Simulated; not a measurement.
# I2Tm2O2, PBE: a self-consistent calculation at fixed positions

Program: an electronic-structure code (development build), plane waves with its own PAW datasets. The cell is strained, with displaced atoms. It was generated, and needn't be a real material.

## Input

Lengths are in Å, energies in eV and positions fractional. Keys for the starting density, mixing and convergence are left out.

```yaml
crystal:
  lattice:
    - [3.932432, -0.019718, -0.010034]
    - [-0.019718, 3.947541, 0.024652]
    - [-0.023662, 0.058133, 9.316107]
  atoms:
    - { symbol: I, position: [0.96122, 0.492553, 0.686389] }
    - { symbol: I, position: [0.524374, 0.990942, 0.304066] }
    - { symbol: Tm, position: [0.965987, 0.471089, 0.138766] }
    - { symbol: Tm, position: [0.506955, 0.000339, 0.88874] }
    - { symbol: O, position: [0.007969, 0.007432, 0.993772] }
    - { symbol: O, position: [0.510183, 0.509909, 0.992728] }
kpoints:
  mp_grid: { grid: [5, 5, 2], shift: [0.5, 0.0, 0.0] }
magnetization:
  spin_polarized: false
scf:
  occupations: { method: fermi_dirac }
  lower_state_search: "off"
hamiltonian:
  pseudopotentials: { kind: paw }
  xc: pbe
basis:
  ecutwfc: 420
```

## Result

- Free energy: -41991.5451 eV per cell, -6998.5909 eV per atom (its zero depends on the PAW datasets)
- Energy extrapolated to zero smearing: -41991.1094 eV per cell
- Valence electrons: 92
- k-points at the start of the run: 26
- Spin: not polarised

Electrons near each atom are the smooth valence density's integral over a sphere (radii in Å: I 1.40, Tm 1.40, O 0.95). The spheres may overlap, only waves up to 11 Å⁻¹ are summed, and the values aren't ionic charges.

| Atom | Electrons |
|---|---|
| I 1 | 15.09 |
| I 2 | 15.18 |
| Tm 3 | 20.84 |
| Tm 4 | 21.01 |
| O 5 | 5.68 |
| O 6 | 5.69 |

Long-wave Fourier components of the smooth valence density, as its integral over the cell times exp(-iG·r), in electrons:

| h k l | d, Å | Re | Im |
|---|---|---|---|
| 0 0 1 | 9.316 | 30.9 | -2.47 |
| 0 0 2 | 4.658 | -8.86 | -0.31 |
| 0 1 0 | 3.947 | 0.28 | -3.09 |
| 1 0 0 | 3.932 | -0.59 | 9.55 |
| 0 1 1 | 3.651 | 1.71 | 0.22 |
| 1 0 -1 | 3.629 | -4.30 | 3.95 |
| 0 1 -1 | 3.618 | 4.17 | -4.20 |
| 1 0 1 | 3.616 | -1.48 | -1.32 |
| 0 0 3 | 3.105 | 5.71 | 8.72 |
| 0 1 2 | 3.030 | 1.08 | 45.0 |
| 1 0 -2 | 3.012 | -7.78 | 40.7 |
| 1 0 2 | 2.997 | -1.01 | -47.3 |
| 0 1 -2 | 2.993 | 8.01 | -43.7 |
| 1 -1 0 | 2.800 | -40.0 | 0.24 |

This state isn't known to be the ground state.
